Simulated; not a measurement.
# Cr2Dy2O8, r2SCAN: a self-consistent calculation at fixed positions

Program: an electronic-structure code (development build), plane waves with its own PAW datasets. The cell is a known structure type with other elements put in, at an estimated volume. It was generated, and needn't be a real material.

## Input

Lengths are in Å, energies in eV and positions fractional. Keys for the starting density, mixing and convergence are left out.

```yaml
crystal:
  lattice:
    - [0.0, 5.09366803, 0.0]
    - [5.09366803, 0.0, 0.0]
    - [2.54683452, 2.54683452, -5.73678003]
  atoms:
    - { symbol: Cr, position: [0.375, 0.125, 0.75] }
    - { symbol: Cr, position: [0.625, 0.875, 0.25] }
    - { symbol: Dy, position: [0.875, 0.625, 0.75] }
    - { symbol: Dy, position: [0.125, 0.375, 0.25] }
    - { symbol: O, position: [0.2091, 0.3437, 0.5966] }
    - { symbol: O, position: [0.8437, 0.1943, 0.0966] }
    - { symbol: O, position: [0.6943, 0.0597, 0.5966] }
    - { symbol: O, position: [0.5597, 0.7091, 0.0966] }
    - { symbol: O, position: [0.7909, 0.6563, 0.4034] }
    - { symbol: O, position: [0.1563, 0.8057, 0.9034] }
    - { symbol: O, position: [0.3057, 0.9403, 0.4034] }
    - { symbol: O, position: [0.4403, 0.2909, 0.9034] }
kpoints:
  mp_grid: { grid: [4, 4, 3], shift: [0.5, 0.5, 0.5] }
magnetization:
  spin_polarized: false
scf:
  occupations: { method: cold, width: 0.1784 }
hamiltonian:
  pseudopotentials: { kind: paw }
  xc: r2scan
basis:
  ecutwfc: 500
```

## Result

- Free energy: -32551.8429 eV per cell, -2712.6536 eV per atom (its zero depends on the PAW datasets)
- Energy extrapolated to zero smearing: -32551.7471 eV per cell
- Valence electrons: 116
- k-points at the start of the run: 24
- Spin: not polarised

Electrons near each atom are the smooth valence density's integral over a sphere (radii in Å: Cr 1.40, Dy 1.40, O 0.95). The spheres may overlap, only waves up to 11 Å⁻¹ are summed, and the values aren't ionic charges.

| Atom | Electrons |
|---|---|
| Cr 1 | 16.28 |
| Cr 2 | 16.28 |
| Dy 3 | 17.71 |
| Dy 4 | 17.71 |
| O 5 | 5.75 |
| O 6 | 5.75 |
| O 7 | 5.75 |
| O 8 | 5.75 |
| O 9 | 5.75 |
| O 10 | 5.75 |
| O 11 | 5.75 |
| O 12 | 5.75 |

Long-wave Fourier components of the smooth valence density, as its integral over the cell times exp(-iG·r), in electrons:

| h k l | d, Å | Re | Im |
|---|---|---|---|
| 0 1 0 | 4.655 | -1.38 | 0.00 |
| 0 1 1 | 4.655 | -1.38 | 0.00 |
| 1 0 0 | 4.655 | 1.37 | 0.00 |
| 1 0 1 | 4.655 | -1.37 | 0.00 |
| 0 1 2 | 3.058 | -3.51 | 0.00 |
| 0 1 -1 | 3.058 | -3.51 | 0.00 |
| 1 0 2 | 3.058 | 3.47 | 0.00 |
| 1 0 -1 | 3.058 | -3.47 | 0.00 |
| 1 1 0 | 3.050 | -44.5 | 0.00 |
| 1 1 2 | 3.050 | 44.5 | 0.00 |
| 1 -1 1 | 3.050 | 44.5 | 0.00 |
| 1 -1 -1 | 3.050 | -44.5 | 0.00 |
| 0 0 2 | 2.868 | -30.0 | 0.00 |
| 0 2 1 | 2.547 | 19.4 | 0.00 |

This state isn't known to be the ground state.
